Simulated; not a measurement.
# Eu2Cl2O4H4, PBE: a self-consistent calculation at fixed positions

Program: an electronic-structure code (development build), plane waves with its own PAW datasets. The cell comes from a database entry, at a slightly scaled volume.

## Input

Lengths are in Å, energies in eV and positions fractional. Keys for the starting density, mixing and convergence are left out.

```yaml
crystal:
  lattice:
    - [6.174491, 0.0, 0.0]
    - [0.0, 3.790669, 0.0]
    - [-2.534267, 0.0, 6.253661]
  atoms:
    - { symbol: Eu, position: [0.30639, 0.25, 0.12951] }
    - { symbol: Eu, position: [0.69361, 0.75, 0.87049] }
    - { symbol: Cl, position: [0.246, 0.75, 0.4378] }
    - { symbol: Cl, position: [0.754, 0.25, 0.5622] }
    - { symbol: O, position: [0.097, 0.75, 0.9173] }
    - { symbol: O, position: [0.903, 0.25, 0.0827] }
    - { symbol: O, position: [0.568, 0.75, 0.1625] }
    - { symbol: O, position: [0.432, 0.25, 0.8375] }
    - { symbol: H, position: [0.067042, 0.75, 0.765217] }
    - { symbol: H, position: [0.932958, 0.25, 0.234783] }
    - { symbol: H, position: [0.684051, 0.75, 0.307563] }
    - { symbol: H, position: [0.315949, 0.25, 0.692437] }
kpoints:
  mp_grid: { grid: [3, 5, 3], shift: [0.5, 0.5, 0.5] }
magnetization:
  spin_polarized: false
scf:
  occupations: { method: fermi_dirac }
  lower_state_search: "off"
hamiltonian:
  pseudopotentials: { kind: paw }
  xc: pbe
basis:
  ecutwfc: 420
```

## Result

- Free energy: -22025.1541 eV per cell, -1835.4295 eV per atom (its zero depends on the PAW datasets)
- Energy extrapolated to zero smearing: -22024.3995 eV per cell
- Valence electrons: 76
- k-points at the start of the run: 15
- Spin: not polarised

Electrons near each atom are the smooth valence density's integral over a sphere (radii in Å: Eu 1.40, Cl 1.28, O 0.95, H 0.66). The spheres may overlap, only waves up to 11 Å⁻¹ are summed, and the values aren't ionic charges.

| Atom | Electrons |
|---|---|
| Eu 1 | 14.66 |
| Eu 2 | 14.66 |
| Cl 3 | 6.25 |
| Cl 4 | 6.25 |
| O 5 | 5.86 |
| O 6 | 5.86 |
| O 7 | 5.86 |
| O 8 | 5.86 |
| H 9 | 1.04 |
| H 10 | 1.04 |
| H 11 | 1.04 |
| H 12 | 1.04 |

Long-wave Fourier components of the smooth valence density, as its integral over the cell times exp(-iG·r), in electrons:

| h k l | d, Å | Re | Im |
|---|---|---|---|
| 0 0 1 | 6.254 | 24.0 | 0.00 |
| 1 0 0 | 5.723 | -9.61 | 0.00 |
| 1 0 -1 | 5.336 | 10.1 | 0.00 |
| 1 0 1 | 3.602 | -13.3 | 0.00 |
| 1 0 -2 | 3.318 | 13.9 | 0.00 |
| 0 1 1 | 3.242 | -8.51 | 0.00 |
| 0 1 -1 | 3.242 | 8.51 | 0.00 |
| 1 1 0 | 3.160 | -10.2 | 0.00 |
| 1 -1 0 | 3.160 | 10.2 | 0.00 |
| 0 0 2 | 3.127 | 2.87 | 0.00 |
| 1 1 -1 | 3.090 | -9.23 | 0.00 |
| 1 -1 -1 | 3.090 | 9.23 | 0.00 |
| 2 0 -1 | 3.075 | -4.75 | 0.00 |
| 2 0 0 | 2.861 | -11.7 | 0.00 |

This state isn't known to be the ground state.
